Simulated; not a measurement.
# KCd4P3, PBE: a self-consistent calculation at fixed positions

Program: an electronic-structure code (development build), plane waves with its own PAW datasets. The cell is a slab in vacuum. It was generated, and needn't be a real material.

## Input

Lengths are in Å, energies in eV and positions fractional. Keys for the starting density, mixing and convergence are left out.

```yaml
crystal:
  lattice:
    - [12.176478, 0.0, 0.0]
    - [-0.095832, 4.320901, 0.0]
    - [0.0, 0.0, 12.818485]
  atoms:
    - { symbol: K, position: [0.44149, 0.93385, 0.251466] }
    - { symbol: Cd, position: [0.270196, 0.944302, 0.020139] }
    - { symbol: Cd, position: [0.674722, 0.402017, 0.20535] }
    - { symbol: Cd, position: [0.873016, 0.948075, 0.137497] }
    - { symbol: Cd, position: [0.075774, 0.424039, 0.092791] }
    - { symbol: P, position: [0.654154, 0.946299, 0.104001] }
    - { symbol: P, position: [0.283385, 0.435312, 0.127042] }
    - { symbol: P, position: [0.935888, 0.423604, 0.256592] }
kpoints:
  mp_grid: { grid: [2, 4, 1], shift: [0.5, 0.0, 0.0] }
magnetization:
  spin_polarized: false
scf:
  occupations: { method: fermi_dirac }
  lower_state_search: "off"
hamiltonian:
  pseudopotentials: { kind: paw }
  xc: pbe
basis:
  ecutwfc: 420
```

## Result

- Free energy: -36819.7276 eV per cell, -4602.4660 eV per atom (its zero depends on the PAW datasets)
- Energy extrapolated to zero smearing: -36819.6407 eV per cell
- Valence electrons: 104
- k-points at the start of the run: 4
- Spin: not polarised

Electrons near each atom are the smooth valence density's integral over a sphere (radii in Å: K 1.40, Cd 1.40, P 1.39). The spheres may overlap, only waves up to 11 Å⁻¹ are summed, and the values aren't ionic charges.

| Atom | Electrons |
|---|---|
| K 1 | 7.82 |
| Cd 2 | 18.68 |
| Cd 3 | 18.76 |
| Cd 4 | 18.65 |
| Cd 5 | 18.65 |
| P 6 | 4.33 |
| P 7 | 4.35 |
| P 8 | 4.10 |

Long-wave Fourier components of the smooth valence density, as its integral over the cell times exp(-iG·r), in electrons:

| h k l | d, Å | Re | Im |
|---|---|---|---|
| 0 0 1 | 12.819 | 60.5 | -66.4 |
| 1 0 0 | 12.174 | 12.4 | 1.25 |
| 1 0 1 | 8.827 | 32.0 | -17.7 |
| 1 0 -1 | 8.827 | -2.50 | -7.37 |
| 0 0 2 | 6.409 | -4.31 | -56.3 |
| 2 0 0 | 6.087 | -14.7 | -1.12 |
| 1 0 2 | 5.671 | 19.6 | -51.6 |
| 1 0 -2 | 5.671 | 3.36 | -14.8 |
| 2 0 1 | 5.498 | -16.2 | 0.15 |
| 2 0 -1 | 5.498 | -13.8 | -4.07 |
| 2 0 2 | 4.414 | -14.5 | 4.99 |
| 2 0 -2 | 4.414 | -6.86 | -4.99 |
| 0 1 0 | 4.321 | 6.09 | -5.10 |
| 0 0 3 | 4.273 | -16.7 | -14.9 |

This state isn't known to be the ground state.
